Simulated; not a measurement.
# ZnNiCu2, revPBE: a self-consistent calculation at fixed positions

Program: an electronic-structure code (development build), plane waves with its own PAW datasets. The cell is strained, with displaced atoms. It was generated, and needn't be a real material.

## Input

Lengths are in Å, energies in eV and positions fractional. Keys for the starting density, mixing and convergence are left out.

```yaml
crystal:
  lattice:
    - [3.662309, -0.01722, 0.005035]
    - [-0.01722, 3.634287, -0.005922]
    - [0.005035, -0.005922, 3.639407]
  atoms:
    - { symbol: Zn, position: [0.551246, 0.46614, 0.053484] }
    - { symbol: Ni, position: [0.94256, 0.049723, 0.018624] }
    - { symbol: Cu, position: [0.014555, 0.452454, 0.434273] }
    - { symbol: Cu, position: [0.45864, 0.094444, 0.510744] }
kpoints:
  mp_grid: { grid: [5, 5, 5], shift: [0.0, 0.0, 0.5] }
magnetization:
  spin_polarized: false
scf:
  occupations: { method: gaussian, width: 0.0251 }
  lower_state_search: "off"
hamiltonian:
  pseudopotentials: { kind: paw }
  xc: revpbe
basis:
  ecutwfc: 420
```

## Result

- Free energy: -22421.7532 eV per cell, -5605.4383 eV per atom (its zero depends on the PAW datasets)
- Energy extrapolated to zero smearing: -22421.7529 eV per cell
- Valence electrons: 68
- k-points at the start of the run: 63
- Spin: not polarised

Electrons near each atom are the smooth valence density's integral over a sphere (radii in Å: Zn 1.40, Ni 1.38, Cu 1.40). The spheres may overlap, only waves up to 11 Å⁻¹ are summed, and the values aren't ionic charges.

| Atom | Electrons |
|---|---|
| Zn 1 | 12.02 |
| Ni 2 | 18.07 |
| Cu 3 | 19.22 |
| Cu 4 | 19.03 |

Long-wave Fourier components of the smooth valence density, as the integral over the cell of the density times exp(-iG·r), in electrons:

| h k l | d, Å | Re | Im |
|---|---|---|---|
| 1 0 0 | 3.662 | 5.52 | 2.72 |
| 0 0 1 | 3.639 | -6.64 | -10.1 |
| 0 1 0 | 3.634 | 3.01 | -20.0 |
| 1 -1 0 | 2.592 | -4.92 | -1.11 |
| 1 0 1 | 2.585 | 6.57 | 6.08 |
| 1 0 -1 | 2.578 | 4.42 | 16.5 |
| 0 1 -1 | 2.576 | 7.51 | -1.23 |
| 1 1 0 | 2.567 | -5.73 | 1.41 |
| 0 1 1 | 2.567 | 3.31 | 12.8 |
| 1 -1 1 | 2.115 | 33.7 | 9.36 |
| 1 -1 -1 | 2.107 | 29.4 | 7.36 |
| 1 1 -1 | 2.098 | 40.0 | -2.24 |
| 1 1 1 | 2.098 | 37.2 | -1.35 |
| 2 0 0 | 1.831 | 31.5 | 6.21 |

This state isn't known to be the ground state. Spin polarisation was switched off, and a magnetic state may lie much lower.
